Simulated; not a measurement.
# Ga2Dy2, a composed functional: a self-consistent calculation at fixed positions

Program: an electronic-structure code (development build), plane waves with its own PAW datasets. The cell matches entry 2310272 of the Crystallography Open Database, at 1.040 times its volume per atom.

## Input

Lengths are in Å, energies in eV and positions fractional. Keys for the starting density, mixing and convergence are left out.

```yaml
crystal:
  lattice:
    - [2.1782531, 5.56670309, 0.0]
    - [2.1782531, -5.56670309, 0.0]
    - [0.0, 0.0, -4.12044435]
  atoms:
    - { symbol: Ga, position: [0.426, 0.574, 0.75] }
    - { symbol: Ga, position: [0.574, 0.426, 0.25] }
    - { symbol: Dy, position: [0.14, 0.86, 0.75], spin: 5.0 }
    - { symbol: Dy, position: [0.86, 0.14, 0.25], spin: 5.0 }
kpoints:
  mp_grid: { grid: [5, 5, 5], shift: [0, 0, 0] }
magnetization:
  spin_polarized: true
scf:
  occupations: { method: cold, width: 0.1271 }
hamiltonian:
  pseudopotentials: { kind: paw }
  xc: { exchange: pbe, correlation: pbe, exx: { coeff: 0.146 } }
basis:
  ecutwfc: 420
```

## Result

- Free energy: -28778.4383 eV per cell, -7194.6096 eV per atom (its zero depends on the PAW datasets)
- Energy extrapolated to zero smearing: -28778.4388 eV per cell
- Valence electrons: 66
- k-points at the start of the run: 27
- Spin: collinear
- Total spin moment of the cell: about 10.4 μB

Electrons near each atom are the smooth valence density's integral over a sphere (radii in Å: Ga 1.40, Dy 1.40). The spheres may overlap, only waves up to 11 Å⁻¹ are summed, and the values aren't ionic charges. The spin moments are the program's own, from other spheres that don't overlap.

| Atom | Electrons | Spin moment, μB |
|---|---|---|
| Ga 1 | 12.16 | -0.03 |
| Ga 2 | 12.16 | -0.03 |
| Dy 3 | 17.63 | 5.07 |
| Dy 4 | 17.63 | 5.07 |

Long-wave Fourier components of the smooth valence density, as its integral over the cell times exp(-iG·r), in electrons:

| h k l | d, Å | Re | Im |
|---|---|---|---|
| 1 -1 0 | 5.567 | 7.53 | 0.00 |
| 0 1 0 | 4.057 | 0.29 | 0.00 |
| 1 0 0 | 4.057 | 0.29 | 0.00 |
| 1 -1 1 | 3.312 | 10.6 | 0.00 |
| 1 -1 -1 | 3.312 | -10.6 | 0.00 |
| 0 1 1 | 2.891 | -26.7 | 0.00 |
| 0 1 -1 | 2.891 | 26.7 | 0.00 |
| 1 0 1 | 2.891 | 26.7 | 0.00 |
| 1 0 -1 | 2.891 | -26.7 | 0.00 |
| 1 -2 0 | 2.825 | -23.9 | 0.00 |
| 2 -1 0 | 2.825 | -23.9 | 0.00 |
| 2 -2 0 | 2.783 | -27.0 | 0.00 |
| 1 -2 1 | 2.330 | 24.9 | -0.01 |
| 1 -2 -1 | 2.330 | -24.9 | -0.01 |

This state isn't known to be the ground state. An open f shell has many self-consistent states, and a run often ends in a higher one.
